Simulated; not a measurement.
# Nb3Mn3Ge3, PBE: a self-consistent calculation at fixed positions

Program: an electronic-structure code (development build), plane waves with its own PAW datasets. The cell is a crystal's, with a point defect. It was generated, and needn't be a real material.

## Input

Lengths are in Å, energies in eV and positions fractional. Keys for the starting density, mixing and convergence are left out.

```yaml
crystal:
  lattice:
    - [6.528794, 0.105031, 0.135788]
    - [-3.173438, 5.536154, -0.252747]
    - [0.075389, -0.118507, 3.697622]
  atoms:
    - { symbol: Nb, position: [0.593711, 0.007876, 0.453896] }
    - { symbol: Nb, position: [0.377222, 0.406521, 0.442741] }
    - { symbol: Nb, position: [0.959076, 0.553826, 0.548877] }
    - { symbol: Mn, position: [0.229626, 0.972047, 0.917532] }
    - { symbol: Mn, position: [0.78715, 0.745101, 0.034641] }
    - { symbol: Ge, position: [0.994136, 0.25828, 0.047111] }
    - { symbol: Ge, position: [0.389793, 0.67608, 0.01297] }
    - { symbol: Ge, position: [0.622716, 0.319099, 0.971128] }
    - { symbol: Mn, position: [0.970105, 0.012544, 0.517924] }
kpoints:
  mp_grid: { grid: [3, 3, 5], shift: [0.0, 0.5, 0.0] }
magnetization:
  spin_polarized: false
scf:
  occupations: { method: fermi_dirac }
  lower_state_search: "off"
hamiltonian:
  pseudopotentials: { kind: paw }
  xc: pbe
basis:
  ecutwfc: 420
```

## Result

- Free energy: -38237.4303 eV per cell, -4248.6034 eV per atom (its zero depends on the PAW datasets)
- Energy extrapolated to zero smearing: -38237.2558 eV per cell
- Valence electrons: 126
- k-points at the start of the run: 23
- Spin: not polarised

Electrons near each atom are the smooth valence density's integral over a sphere (radii in Å: Nb 1.40, Mn 1.40, Ge 1.40). The spheres may overlap, only waves up to 11 Å⁻¹ are summed, and the values aren't ionic charges.

| Atom | Electrons |
|---|---|
| Nb 1 | 11.53 |
| Nb 2 | 11.56 |
| Nb 3 | 11.41 |
| Mn 4 | 14.67 |
| Mn 5 | 14.95 |
| Ge 6 | 13.48 |
| Ge 7 | 13.62 |
| Ge 8 | 13.66 |
| Mn 9 | 15.16 |

Long-wave Fourier components of the smooth valence density, as its integral over the cell times exp(-iG·r), in electrons:

| h k l | d, Å | Re | Im |
|---|---|---|---|
| 1 0 0 | 5.716 | 5.74 | 4.65 |
| 0 1 0 | 5.577 | 6.51 | -0.68 |
| 1 -1 0 | 5.548 | 9.81 | 0.76 |
| 0 0 1 | 3.689 | 17.8 | -0.32 |
| 1 1 0 | 3.279 | 10.3 | -5.41 |
| 2 -1 0 | 3.261 | 14.1 | 3.66 |
| 1 -2 0 | 3.183 | 5.68 | -7.98 |
| 0 1 -1 | 3.175 | -4.48 | 1.00 |
| 1 -1 1 | 3.175 | 10.6 | -10.1 |
| 1 0 1 | 3.105 | -3.67 | 2.28 |
| 1 0 -1 | 3.095 | -12.5 | -4.42 |
| 0 1 1 | 2.987 | -6.91 | 9.26 |
| 1 -1 -1 | 2.978 | -14.2 | -1.87 |
| 2 0 0 | 2.858 | 10.2 | 9.96 |

This state isn't known to be the ground state.
